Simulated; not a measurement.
# Pb, PBE0: a self-consistent calculation at fixed positions

Program: an electronic-structure code (development build), plane waves with its own PAW datasets. The system is an isolated atom, molecule or cluster in a periodic box.

## Input

Lengths are in Å, energies in eV and positions fractional. Keys for the starting density, mixing and convergence are left out.

```yaml
crystal:
  lattice:
    - [7.823134, 0.0, 0.0]
    - [0.0, 8.344361, 0.0]
    - [0.0, 0.0, 8.171046]
  atoms:
    - { symbol: Pb, position: [0.5, 0.5, 0.5], spin: 2.0 }
kpoints:
  mp_grid: { grid: [1, 1, 1], shift: [0, 0, 0] }
magnetization:
  spin_polarized: true
scf:
  occupations: { method: fermi_dirac, width: 0.014 }
hamiltonian:
  pseudopotentials: { kind: paw }
  xc: pbe0
basis:
  ecutwfc: 420
```

## Result

- Free energy: -11904.1558 eV per cell, -11904.1558 eV per atom (its zero depends on the PAW datasets)
- Energy extrapolated to zero smearing: -11904.1558 eV per cell
- Valence electrons: 14
- k-points at the start of the run: 1
- Spin: collinear
- Total spin moment of the cell: about 2.0 μB

Electrons near each atom are the smooth valence density's integral over a sphere (radii in Å: Pb 1.40). The spheres may overlap, only waves up to 11 Å⁻¹ are summed, and the values aren't ionic charges. The spin moments are the program's own, from other spheres that don't overlap.

| Atom | Electrons | Spin moment, μB |
|---|---|---|
| Pb 1 | 11.86 | 1.97 |

Long-wave Fourier components of the smooth valence density, as its integral over the cell times exp(-iG·r), in electrons:

| h k l | d, Å | Re | Im |
|---|---|---|---|
| 0 1 0 | 8.344 | -12.6 | 0.00 |
| 0 0 1 | 8.171 | -12.6 | 0.00 |
| 1 0 0 | 7.823 | -12.6 | 0.00 |
| 0 1 1 | 5.838 | 11.4 | 0.00 |
| 0 1 -1 | 5.838 | 11.4 | 0.00 |
| 1 1 0 | 5.707 | 11.4 | 0.00 |
| 1 -1 0 | 5.707 | 11.4 | 0.00 |
| 1 0 1 | 5.651 | 11.2 | 0.00 |
| 1 0 -1 | 5.651 | 11.7 | 0.00 |
| 1 1 1 | 4.679 | -10.3 | 0.00 |
| 1 1 -1 | 4.679 | -10.6 | 0.00 |
| 1 -1 1 | 4.679 | -10.3 | 0.00 |
| 1 -1 -1 | 4.679 | -10.6 | 0.00 |
| 0 2 0 | 4.172 | 9.54 | 0.00 |

This state isn't known to be the ground state.
